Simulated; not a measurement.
# Rh4Fe4Bi2O2F2, PBE: a self-consistent calculation at fixed positions

Program: an electronic-structure code (development build), plane waves with its own PAW datasets. The cell is a stack of two films. It was generated, and needn't be a real material.

## Input

Lengths are in Å, energies in eV and positions fractional. Keys for the starting density, mixing and convergence are left out.

```yaml
crystal:
  lattice:
    - [3.357232, 0.003387, -0.006974]
    - [-0.003387, -3.368004, -0.016778]
    - [-0.036851, 0.088657, 17.848219]
  atoms:
    - { symbol: Rh, position: [0.398729, 0.681488, 0.102461] }
    - { symbol: Rh, position: [0.440784, 0.72575, 0.231568] }
    - { symbol: Rh, position: [0.439072, 0.711994, 0.363832] }
    - { symbol: Rh, position: [0.438272, 0.692547, 0.499464] }
    - { symbol: Fe, position: [0.943387, 0.213377, 0.039051] }
    - { symbol: Fe, position: [0.931468, 0.232655, 0.159285] }
    - { symbol: Fe, position: [0.950007, 0.24302, 0.299026] }
    - { symbol: Fe, position: [0.942423, 0.197697, 0.432822] }
    - { symbol: Bi, position: [0.877666, 0.827942, 0.679215] }
    - { symbol: Bi, position: [0.371769, 0.375214, 0.933961] }
    - { symbol: O, position: [0.319997, 0.841989, 0.589589] }
    - { symbol: O, position: [0.814626, 0.38917, 0.593875] }
    - { symbol: F, position: [0.85401, 0.865887, 0.868863] }
    - { symbol: F, position: [0.363756, 0.337557, 0.74823] }
kpoints:
  mp_grid: { grid: [5, 5, 1], shift: [0.5, 0.5, 0.5] }
magnetization:
  spin_polarized: false
scf:
  occupations: { method: fermi_dirac, width: 0.0313 }
  lower_state_search: "off"
hamiltonian:
  pseudopotentials: { kind: paw }
  xc: pbe
basis:
  ecutwfc: 420
```

## Result

- Free energy: -71066.3088 eV per cell, -5076.1649 eV per atom (its zero depends on the PAW datasets)
- Energy extrapolated to zero smearing: -71066.2658 eV per cell
- Valence electrons: 188
- k-points at the start of the run: 13
- Spin: not polarised

Electrons near each atom are the smooth valence density's integral over a sphere (radii in Å: Rh 1.40, Fe 1.40, Bi 1.40, O 0.95, F 0.96). The spheres may overlap, only waves up to 11 Å⁻¹ are summed, and the values aren't ionic charges.

| Atom | Electrons |
|---|---|
| Rh 1 | 16.51 |
| Rh 2 | 16.55 |
| Rh 3 | 16.51 |
| Rh 4 | 16.75 |
| Fe 5 | 16.02 |
| Fe 6 | 16.04 |
| Fe 7 | 15.80 |
| Fe 8 | 15.64 |
| Bi 9 | 12.73 |
| Bi 10 | 12.79 |
| O 11 | 5.76 |
| O 12 | 5.56 |
| F 13 | 6.63 |
| F 14 | 6.64 |

Long-wave Fourier components of the smooth valence density, as its integral over the cell times exp(-iG·r), in electrons:

| h k l | d, Å | Re | Im |
|---|---|---|---|
| 0 0 1 | 17.847 | -5.96 | -40.4 |
| 0 0 2 | 8.924 | 5.41 | -8.37 |
| 0 0 3 | 5.949 | 3.53 | -7.82 |
| 0 0 4 | 4.462 | -7.35 | 7.49 |
| 0 0 5 | 3.570 | -16.4 | -3.38 |
| 0 1 0 | 3.368 | -7.37 | -1.66 |
| 1 0 0 | 3.357 | 3.48 | -2.46 |
| 0 1 -1 | 3.316 | 3.46 | -22.1 |
| 0 1 1 | 3.304 | -8.50 | -15.6 |
| 1 0 -1 | 3.302 | 9.58 | -0.96 |
| 1 0 1 | 3.297 | 3.43 | -3.42 |
| 0 1 -2 | 3.161 | -10.1 | -6.07 |
| 1 0 -2 | 3.147 | -4.50 | 0.73 |
| 0 1 2 | 3.141 | 3.44 | -5.23 |

This state isn't known to be the ground state.
